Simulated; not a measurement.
# Ru2Ni4F8, a composed functional: a self-consistent calculation at fixed positions

Program: an electronic-structure code (development build), plane waves with its own PAW datasets. The cell is a known structure type with other elements put in, then strained and with its atoms displaced. It was generated, and needn't be a real material.

## Input

Lengths are in Å, energies in eV and positions fractional. Keys for the starting density, mixing and convergence are left out.

```yaml
crystal:
  lattice:
    - [0.017742, 4.388654, 4.232861]
    - [4.166551, 0.050662, 4.19994]
    - [4.185063, 4.374246, 0.03215]
  atoms:
    - { symbol: Ru, position: [0.0893, 0.141266, 0.126935] }
    - { symbol: Ru, position: [0.865047, 0.909816, 0.836722] }
    - { symbol: Ni, position: [0.56887, 0.452936, 0.51683] }
    - { symbol: Ni, position: [0.006215, 0.493072, 0.499036] }
    - { symbol: Ni, position: [0.496715, 0.508684, 0.99769] }
    - { symbol: Ni, position: [0.490287, 0.947552, 0.55301] }
    - { symbol: F, position: [0.253577, 0.261865, 0.26778] }
    - { symbol: F, position: [0.240103, 0.722051, 0.738323] }
    - { symbol: F, position: [0.227686, 0.26781, 0.763227] }
    - { symbol: F, position: [0.800456, 0.222555, 0.717238] }
    - { symbol: F, position: [0.75936, 0.248714, 0.245358] }
    - { symbol: F, position: [0.728315, 0.744302, 0.743818] }
    - { symbol: F, position: [0.229538, 0.760503, 0.237817] }
    - { symbol: F, position: [0.745535, 0.760514, 0.266291] }
kpoints:
  mp_grid: { grid: [4, 4, 4], shift: [0.0, 0.0, 0.5] }
magnetization:
  spin_polarized: false
scf:
  occupations: { method: fermi_dirac }
  lower_state_search: "off"
hamiltonian:
  pseudopotentials: { kind: paw }
  xc: { exchange: b88, correlation: none }
basis:
  ecutwfc: 420
```

## Result

- Free energy: -41294.2550 eV per cell, -2949.5896 eV per atom (its zero depends on the PAW datasets)
- Energy extrapolated to zero smearing: -41293.9491 eV per cell
- Valence electrons: 160
- k-points at the start of the run: 32
- Spin: not polarised

Electrons near each atom are the smooth valence density's integral over a sphere (radii in Å: Ru 1.40, Ni 1.38, F 0.96). The spheres may overlap, only waves up to 11 Å⁻¹ are summed, and the values aren't ionic charges.

| Atom | Electrons |
|---|---|
| Ru 1 | 16.79 |
| Ru 2 | 16.98 |
| Ni 3 | 17.77 |
| Ni 4 | 17.81 |
| Ni 5 | 17.60 |
| Ni 6 | 17.77 |
| F 7 | 6.75 |
| F 8 | 6.81 |
| F 9 | 6.85 |
| F 10 | 7.25 |
| F 11 | 7.03 |
| F 12 | 6.83 |
| F 13 | 6.81 |
| F 14 | 6.75 |

Long-wave Fourier components of the smooth valence density, as its integral over the cell times exp(-iG·r), in electrons:

| h k l | d, Å | Re | Im |
|---|---|---|---|
| 1 1 1 | 4.932 | 16.1 | 2.66 |
| 1 0 0 | 4.905 | -7.74 | 7.18 |
| 0 0 1 | 4.884 | -17.5 | 8.65 |
| 0 1 0 | 4.856 | -13.5 | -2.19 |
| 1 0 1 | 4.356 | -3.53 | -12.8 |
| 1 1 0 | 4.200 | 4.26 | -8.30 |
| 0 1 1 | 4.167 | -2.20 | 3.42 |
| 2 1 1 | 3.047 | -22.2 | -13.0 |
| 1 1 2 | 3.024 | -18.7 | -12.3 |
| 0 1 -1 | 3.001 | 20.1 | -5.22 |
| 1 -1 0 | 2.998 | 16.2 | 7.68 |
| 1 0 -1 | 2.958 | 16.2 | -0.76 |
| 1 2 1 | 2.958 | -19.7 | 8.26 |
| 2 1 2 | 2.624 | -39.5 | 1.38 |

This state isn't known to be the ground state.
